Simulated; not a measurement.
# Ir2Ag4, PBE: a self-consistent calculation at fixed positions

Program: an electronic-structure code (development build), plane waves with its own PAW datasets. The cell is a known structure type with other elements put in, at an estimated volume. It was generated, and needn't be a real material.

## Input

Lengths are in Å, energies in eV and positions fractional. Keys for the starting density, mixing and convergence are left out.

```yaml
crystal:
  lattice:
    - [-2.167497, 3.52094, 3.693207]
    - [4.334994, 0.0, 0.0]
    - [2.167497, 3.52094, -3.693207]
  atoms:
    - { symbol: Ir, position: [0.78875, 0.53875, 0.71125] }
    - { symbol: Ir, position: [0.21125, 0.46125, 0.28875] }
    - { symbol: Ag, position: [0.61225, 0.16449, 0.28327] }
    - { symbol: Ag, position: [0.21673, 0.16449, 0.88775] }
    - { symbol: Ag, position: [0.38775, 0.83551, 0.71673] }
    - { symbol: Ag, position: [0.78327, 0.83551, 0.11225] }
kpoints:
  mp_grid: { grid: [4, 5, 4], shift: [0.0, 0.5, 0.0] }
magnetization:
  spin_polarized: false
scf:
  occupations: { method: fermi_dirac, width: 0.1322 }
  lower_state_search: "off"
hamiltonian:
  pseudopotentials: { kind: paw }
  xc: pbe
basis:
  ecutwfc: 420
```

## Result

- Free energy: -54226.5292 eV per cell, -9037.7549 eV per atom (its zero depends on the PAW datasets)
- Energy extrapolated to zero smearing: -54226.2783 eV per cell
- Valence electrons: 110
- k-points at the start of the run: 27
- Spin: not polarised

Electrons near each atom are the smooth valence density's integral over a sphere (radii in Å: Ir 1.40, Ag 1.40). The spheres may overlap, only waves up to 11 Å⁻¹ are summed, and the values aren't ionic charges.

| Atom | Electrons |
|---|---|
| Ir 1 | 15.47 |
| Ir 2 | 15.47 |
| Ag 3 | 18.21 |
| Ag 4 | 18.21 |
| Ag 5 | 18.21 |
| Ag 6 | 18.21 |

Long-wave Fourier components of the smooth valence density, as its integral over the cell times exp(-iG·r), in electrons:

| h k l | d, Å | Re | Im |
|---|---|---|---|
| 0 0 1 | 5.097 | 11.3 | 0.00 |
| 1 0 0 | 5.097 | -11.3 | 0.00 |
| 0 1 0 | 3.739 | 6.46 | 0.00 |
| 1 -1 -1 | 3.739 | 6.46 | 0.00 |
| 1 0 -1 | 3.693 | -6.43 | 0.00 |
| 1 0 1 | 3.521 | 21.5 | 0.00 |
| 0 1 -1 | 2.611 | 20.7 | 0.00 |
| 1 1 0 | 2.611 | -20.7 | 0.00 |
| 1 -1 -2 | 2.611 | 20.7 | 0.00 |
| 2 -1 -1 | 2.611 | -20.7 | 0.00 |
| 0 1 2 | 2.563 | 34.1 | 0.00 |
| 1 1 1 | 2.563 | 34.0 | 0.00 |
| 1 -1 1 | 2.563 | 34.0 | 0.00 |
| 2 -1 0 | 2.563 | 34.1 | 0.00 |

This state isn't known to be the ground state.
